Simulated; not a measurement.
# Co2B2Nb2, r2SCAN0: a self-consistent calculation at fixed positions

Program: an electronic-structure code (development build), plane waves with its own PAW datasets. The cell is a known structure type with other elements put in, at an estimated volume. It was generated, and needn't be a real material.

## Input

Lengths are in Å, energies in eV and positions fractional. Keys for the starting density, mixing and convergence are left out.

```yaml
crystal:
  lattice:
    - [3.274984, 0.0, 0.0]
    - [1.637492, -6.739373, 0.0]
    - [0.0, 0.0, -3.121657]
  atoms:
    - { symbol: Co, position: [0.293, 0.414, 0.75], spin: 3.0 }
    - { symbol: Co, position: [0.707, 0.586, 0.25], spin: 3.0 }
    - { symbol: B, position: [0.46, 0.08, 0.75] }
    - { symbol: B, position: [0.54, 0.92, 0.25] }
    - { symbol: Nb, position: [0.099, 0.802, 0.75], spin: 1.0 }
    - { symbol: Nb, position: [0.901, 0.198, 0.25], spin: 1.0 }
kpoints:
  mp_grid: { grid: [6, 3, 6], shift: [0, 0, 0] }
magnetization:
  spin_polarized: true
scf:
  occupations: { method: fermi_dirac }
hamiltonian:
  pseudopotentials: { kind: paw }
  xc: r2scan0
basis:
  ecutwfc: 500
```

## Result

- Free energy: -19699.1852 eV per cell, -3283.1975 eV per atom (its zero depends on the PAW datasets)
- Energy extrapolated to zero smearing: -19699.1764 eV per cell
- Valence electrons: 66
- k-points at the start of the run: 40
- Spin: collinear
- Total spin moment of the cell: about 3.5 μB

Electrons near each atom are the smooth valence density's integral over a sphere (radii in Å: Co 1.39, B 1.15, Nb 1.40). The spheres may overlap, only waves up to 11 Å⁻¹ are summed, and the values aren't ionic charges. The spin moments are the program's own, from other spheres that don't overlap.

| Atom | Electrons | Spin moment, μB |
|---|---|---|
| Co 1 | 16.91 | 1.94 |
| Co 2 | 16.91 | 1.94 |
| B 3 | 3.18 | -0.02 |
| B 4 | 3.18 | -0.02 |
| Nb 5 | 11.57 | -0.02 |
| Nb 6 | 11.57 | -0.02 |

Long-wave Fourier components of the smooth valence density, as the integral over the cell of the density times exp(-iG·r), in electrons:

| h k l | d, Å | Re | Im |
|---|---|---|---|
| 0 1 0 | 6.739 | -15.5 | 0.00 |
| 0 2 0 | 3.370 | 2.19 | 0.00 |
| 1 0 0 | 3.182 | 1.85 | 0.00 |
| 1 1 0 | 3.182 | 1.85 | 0.00 |
| 0 1 1 | 2.833 | 1.96 | 0.00 |
| 0 1 -1 | 2.833 | -1.96 | 0.00 |
| 1 2 0 | 2.647 | 12.1 | 0.00 |
| 1 -1 0 | 2.647 | 12.1 | 0.00 |
| 0 2 1 | 2.290 | -23.1 | 0.00 |
| 0 2 -1 | 2.290 | 23.1 | 0.00 |
| 0 3 0 | 2.247 | -6.42 | 0.00 |
| 1 0 1 | 2.228 | 25.6 | 0.00 |
| 1 0 -1 | 2.228 | -25.6 | 0.00 |
| 1 1 1 | 2.228 | -25.6 | 0.00 |

This state isn't known to be the ground state.
